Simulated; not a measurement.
# OsNiZr2F11, PBE: a self-consistent calculation at fixed positions

Program: an electronic-structure code (development build), plane waves with its own PAW datasets. The cell is a known structure type with other elements put in, then strained and with its atoms displaced. It was generated, and needn't be a real material.

## Input

Lengths are in Å, energies in eV and positions fractional. Keys for the starting density, mixing and convergence are left out.

```yaml
crystal:
  lattice:
    - [4.429528, 3.297857, -0.12399]
    - [4.518024, -3.417204, 0.014486]
    - [3.471896, 0.098258, -6.895123]
  atoms:
    - { symbol: Os, position: [0.020846, 0.992732, 0.997063] }
    - { symbol: Ni, position: [0.997439, 0.00114, 0.518088] }
    - { symbol: Zr, position: [0.513381, 0.516723, 0.747385] }
    - { symbol: Zr, position: [0.472368, 0.489692, 0.244973] }
    - { symbol: F, position: [0.476423, 0.493268, 0.521704] }
    - { symbol: F, position: [0.324622, 0.686877, 0.006882] }
    - { symbol: F, position: [0.672838, 0.321343, 0.006986] }
    - { symbol: F, position: [0.238121, 0.236645, 0.370541] }
    - { symbol: F, position: [0.759564, 0.756359, 0.651067] }
    - { symbol: F, position: [0.250142, 0.250832, 0.897441] }
    - { symbol: F, position: [0.730579, 0.72374, 0.111788] }
    - { symbol: F, position: [0.218897, 0.800534, 0.702737] }
    - { symbol: F, position: [0.178662, 0.799889, 0.303268] }
    - { symbol: F, position: [0.772078, 0.208386, 0.313618] }
    - { symbol: F, position: [0.837626, 0.218598, 0.691554] }
kpoints:
  mp_grid: { grid: [4, 4, 3], shift: [0.5, 0.0, 0.0] }
magnetization:
  spin_polarized: false
scf:
  occupations: { method: fermi_dirac }
  lower_state_search: "off"
hamiltonian:
  pseudopotentials: { kind: paw }
  xc: pbe
basis:
  ecutwfc: 420
```

## Result

- Free energy: -34489.4895 eV per cell, -2299.2993 eV per atom (its zero depends on the PAW datasets)
- Energy extrapolated to zero smearing: -34489.2711 eV per cell
- Valence electrons: 135
- k-points at the start of the run: 24
- Spin: not polarised

Electrons near each atom are the smooth valence density's integral over a sphere (radii in Å: Os 1.40, Ni 1.38, Zr 1.40, F 0.96). The spheres may overlap, only waves up to 11 Å⁻¹ are summed, and the values aren't ionic charges.

| Atom | Electrons |
|---|---|
| Os 1 | 14.61 |
| Ni 2 | 17.86 |
| Zr 3 | 10.58 |
| Zr 4 | 10.52 |
| F 5 | 6.82 |
| F 6 | 6.79 |
| F 7 | 6.74 |
| F 8 | 6.79 |
| F 9 | 6.78 |
| F 10 | 6.77 |
| F 11 | 6.75 |
| F 12 | 6.76 |
| F 13 | 6.72 |
| F 14 | 6.72 |
| F 15 | 6.74 |

Long-wave Fourier components of the smooth valence density, as its integral over the cell times exp(-iG·r), in electrons:

| h k l | d, Å | Re | Im |
|---|---|---|---|
| 0 0 1 | 6.848 | -2.97 | 2.89 |
| 0 1 0 | 5.235 | 6.39 | 0.28 |
| 1 0 0 | 5.019 | 7.57 | -3.40 |
| 1 0 1 | 4.867 | -9.56 | 1.33 |
| 0 1 1 | 4.841 | -9.13 | 3.87 |
| 1 1 1 | 4.434 | -1.96 | -1.37 |
| 1 1 0 | 3.969 | 58.9 | -2.88 |
| 0 1 -1 | 3.702 | -3.43 | 0.72 |
| 1 0 -1 | 3.539 | -5.27 | -3.50 |
| 1 1 2 | 3.516 | 7.76 | -5.21 |
| 0 0 2 | 3.424 | 10.4 | -5.29 |
| 1 0 2 | 3.383 | 41.6 | -2.36 |
| 1 -1 0 | 3.354 | 39.7 | -1.29 |
| 0 1 2 | 3.306 | 43.2 | -1.60 |

This state isn't known to be the ground state.
